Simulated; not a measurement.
# Ge2I4, a composed functional: a self-consistent calculation at fixed positions

Program: an electronic-structure code (development build), plane waves with its own PAW datasets. The cell is a known structure type with other elements put in, at an estimated volume. It was generated, and needn't be a real material.

## Input

Lengths are in Å, energies in eV and positions fractional. Keys for the starting density, mixing and convergence are left out.

```yaml
crystal:
  lattice:
    - [4.326324, 0.0, 0.0]
    - [-2.163162, 3.746709, 0.0]
    - [-2.163162, 1.2489, 13.251444]
  atoms:
    - { symbol: Ge, position: [0.0, 0.0, 0.0] }
    - { symbol: Ge, position: [0.5, 0.5, 0.5] }
    - { symbol: I, position: [0.123, 0.877, 0.369] }
    - { symbol: I, position: [0.877, 0.123, 0.631] }
    - { symbol: I, position: [0.289, 0.711, 0.867] }
    - { symbol: I, position: [0.711, 0.289, 0.133] }
kpoints:
  mp_grid: { grid: [5, 5, 2], shift: [0.5, 0.5, 0.0] }
magnetization:
  spin_polarized: false
scf:
  occupations: { method: fermi_dirac }
  lower_state_search: "off"
hamiltonian:
  pseudopotentials: { kind: paw }
  xc: { exchange: r2scan, correlation: pbe }
basis:
  ecutwfc: 500
```

## Result

- Free energy: -38716.4611 eV per cell, -6452.7435 eV per atom (its zero depends on the PAW datasets)
- Energy extrapolated to zero smearing: -38716.4611 eV per cell
- Valence electrons: 96
- k-points at the start of the run: 18
- Spin: not polarised

Electrons near each atom are the smooth valence density's integral over a sphere (radii in Å: Ge 1.40, I 1.40). The spheres may overlap, only waves up to 11 Å⁻¹ are summed, and the values aren't ionic charges.

| Atom | Electrons |
|---|---|
| Ge 1 | 12.35 |
| Ge 2 | 12.38 |
| I 3 | 15.07 |
| I 4 | 15.07 |
| I 5 | 15.07 |
| I 6 | 15.07 |

Long-wave Fourier components of the smooth valence density, as the integral over the cell of the density times exp(-iG·r), in electrons:

| h k l | d, Å | Re | Im |
|---|---|---|---|
| 0 0 1 | 13.251 | -0.31 | 0.00 |
| 0 0 2 | 6.626 | 19.9 | 0.00 |
| 0 0 3 | 4.417 | -0.61 | 0.00 |
| 1 0 0 | 3.730 | 11.2 | 0.00 |
| 1 -1 -1 | 3.730 | 11.2 | 0.00 |
| 0 1 0 | 3.730 | 11.2 | 0.00 |
| 1 0 -1 | 3.682 | 0.86 | 0.00 |
| 1 -1 0 | 3.682 | 0.86 | 0.00 |
| 0 1 1 | 3.682 | 0.86 | 0.00 |
| 1 0 1 | 3.506 | 10.5 | 0.00 |
| 1 -1 -2 | 3.506 | 10.5 | 0.00 |
| 0 1 -1 | 3.506 | 10.5 | 0.00 |
| 1 0 -2 | 3.389 | -37.6 | 0.00 |
| 1 -1 1 | 3.389 | -37.6 | 0.00 |

This state isn't known to be the ground state.
